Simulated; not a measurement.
# Ce6P3B2Br3, PBE: a self-consistent calculation at fixed positions

Program: an electronic-structure code (development build), plane waves with its own PAW datasets. The cell is a known structure type with other elements put in, then strained and with its atoms displaced. It was generated, and needn't be a real material.

## Input

Lengths are in Å, energies in eV and positions fractional. Keys for the starting density, mixing and convergence are left out.

```yaml
crystal:
  lattice:
    - [8.910043, 0.025401, 0.350687]
    - [0.011307, 4.009941, -0.018707]
    - [-3.671352, -0.057684, 9.953777]
  atoms:
    - { symbol: Ce, position: [0.374002, 0.497354, 0.223999] }
    - { symbol: Ce, position: [0.625638, 0.496386, 0.776162] }
    - { symbol: Ce, position: [0.286949, 0.002995, 0.481599] }
    - { symbol: Ce, position: [0.709739, 0.997084, 0.513677] }
    - { symbol: P, position: [0.501638, 0.493555, 0.498308] }
    - { symbol: B, position: [0.092821, 0.997462, 0.067093] }
    - { symbol: B, position: [0.911011, 0.003122, 0.936262] }
    - { symbol: Br, position: [0.647594, 0.997254, 0.184178] }
    - { symbol: Br, position: [0.352329, 0.993377, 0.818243] }
    - { symbol: Br, position: [0.001164, 0.498696, 0.499519] }
    - { symbol: Ce, position: [0.94438, 0.499449, 0.162449] }
    - { symbol: Ce, position: [0.052824, 0.505088, 0.837535] }
    - { symbol: P, position: [0.167986, 0.991865, 0.225848] }
    - { symbol: P, position: [0.835526, 0.004193, 0.7777] }
kpoints:
  mp_grid: { grid: [2, 5, 2], shift: [0.0, 0.0, 0.5] }
magnetization:
  spin_polarized: false
scf:
  occupations: { method: fermi_dirac }
  lower_state_search: "off"
hamiltonian:
  pseudopotentials: { kind: paw }
  xc: pbe
basis:
  ecutwfc: 420
```

## Result

- Free energy: -50395.2237 eV per cell, -3599.6588 eV per atom (its zero depends on the PAW datasets)
- Energy extrapolated to zero smearing: -50394.5495 eV per cell
- Valence electrons: 114
- k-points at the start of the run: 10
- Spin: not polarised

Electrons near each atom are the smooth valence density's integral over a sphere (radii in Å: Ce 1.40, P 1.39, B 1.15, Br 1.40). The spheres may overlap, only waves up to 11 Å⁻¹ are summed, and the values aren't ionic charges.

| Atom | Electrons |
|---|---|
| Ce 1 | 9.43 |
| Ce 2 | 9.41 |
| Ce 3 | 9.46 |
| Ce 4 | 9.45 |
| P 5 | 4.89 |
| B 6 | 3.29 |
| B 7 | 3.29 |
| Br 8 | 6.07 |
| Br 9 | 6.07 |
| Br 10 | 6.08 |
| Ce 11 | 9.38 |
| Ce 12 | 9.39 |
| P 13 | 5.52 |
| P 14 | 5.50 |

Long-wave Fourier components of the smooth valence density, as its integral over the cell times exp(-iG·r), in electrons:

| h k l | d, Å | Re | Im |
|---|---|---|---|
| 0 0 1 | 10.090 | -5.90 | -0.50 |
| 1 0 0 | 8.481 | 3.36 | -0.01 |
| 1 0 -1 | 7.783 | 23.3 | -0.10 |
| 1 0 1 | 5.685 | 2.30 | 0.24 |
| 1 0 -2 | 5.080 | -1.95 | 0.11 |
| 0 0 2 | 5.045 | -8.61 | 0.81 |
| 2 0 -1 | 4.428 | 3.34 | 0.15 |
| 2 0 0 | 4.240 | 2.12 | -0.17 |
| 0 1 0 | 4.010 | -2.12 | 0.09 |
| 2 0 -2 | 3.892 | -3.25 | -0.23 |
| 1 0 2 | 3.845 | 9.49 | -0.08 |
| 0 1 -1 | 3.739 | -6.60 | 0.52 |
| 0 1 1 | 3.714 | -6.62 | 0.09 |
| 1 1 0 | 3.628 | -5.91 | 0.11 |

This state isn't known to be the ground state.
